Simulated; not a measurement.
# Ge4Pt4Se3, PBE: a self-consistent calculation at fixed positions

Program: an electronic-structure code (development build), plane waves with its own PAW datasets. The cell is a crystal's, with a point defect. It was generated, and needn't be a real material.

## Input

Lengths are in Å, energies in eV and positions fractional. Keys for the starting density, mixing and convergence are left out.

```yaml
crystal:
  lattice:
    - [6.163652, 0.002279, -0.003885]
    - [0.002301, 6.184845, 0.024639]
    - [-0.003871, 0.024314, 6.14497]
  atoms:
    - { symbol: Ge, position: [0.388803, 0.136413, 0.588765] }
    - { symbol: Ge, position: [0.63823, 0.871427, 0.104035] }
    - { symbol: Ge, position: [0.135533, 0.163412, 0.137973] }
    - { symbol: Ge, position: [0.866815, 0.878341, 0.588521] }
    - { symbol: Pt, position: [0.015442, 0.710787, 0.011639] }
    - { symbol: Pt, position: [0.028103, 0.256287, 0.519015] }
    - { symbol: Pt, position: [0.485691, 0.73082, 0.491583] }
    - { symbol: Pt, position: [0.507613, 0.257013, 0.991054] }
    - { symbol: Se, position: [0.617112, 0.375083, 0.408093] }
    - { symbol: Se, position: [0.387935, 0.603349, 0.844341] }
    - { symbol: Se, position: [0.875328, 0.402488, 0.859766] }
kpoints:
  mp_grid: { grid: [3, 3, 3], shift: [0.5, 0.0, 0.0] }
magnetization:
  spin_polarized: false
scf:
  occupations: { method: fermi_dirac }
  lower_state_search: "off"
hamiltonian:
  pseudopotentials: { kind: paw }
  xc: pbe
basis:
  ecutwfc: 420
```

## Result

- Free energy: -83680.8321 eV per cell, -7607.3484 eV per atom (its zero depends on the PAW datasets)
- Energy extrapolated to zero smearing: -83680.7890 eV per cell
- Valence electrons: 176
- k-points at the start of the run: 14
- Spin: not polarised

Electrons near each atom are the smooth valence density's integral over a sphere (radii in Å: Ge 1.40, Pt 1.40, Se 1.40). The spheres may overlap, only waves up to 11 Å⁻¹ are summed, and the values aren't ionic charges.

| Atom | Electrons |
|---|---|
| Ge 1 | 13.11 |
| Ge 2 | 12.74 |
| Ge 3 | 12.77 |
| Ge 4 | 12.54 |
| Pt 5 | 16.96 |
| Pt 6 | 17.10 |
| Pt 7 | 17.09 |
| Pt 8 | 17.06 |
| Se 9 | 15.21 |
| Se 10 | 15.21 |
| Se 11 | 15.29 |

Long-wave Fourier components of the smooth valence density, as its integral over the cell times exp(-iG·r), in electrons:

| h k l | d, Å | Re | Im |
|---|---|---|---|
| 0 1 0 | 6.185 | -8.00 | -12.8 |
| 1 0 0 | 6.164 | -12.7 | 6.79 |
| 0 0 1 | 6.145 | 2.12 | 12.0 |
| 0 1 1 | 4.377 | -13.5 | -4.71 |
| 1 1 0 | 4.367 | -3.62 | -8.18 |
| 1 -1 0 | 4.364 | 11.8 | 0.86 |
| 1 0 -1 | 4.354 | 5.58 | -5.60 |
| 1 0 1 | 4.349 | 11.6 | 0.14 |
| 0 1 -1 | 4.342 | -6.25 | 20.4 |
| 1 -1 -1 | 3.569 | -11.4 | -5.98 |
| 1 1 1 | 3.568 | -10.4 | 29.8 |
| 1 1 -1 | 3.552 | -2.83 | 20.4 |
| 1 -1 1 | 3.547 | -16.7 | -25.7 |
| 0 2 0 | 3.092 | -42.2 | 5.77 |

This state isn't known to be the ground state.
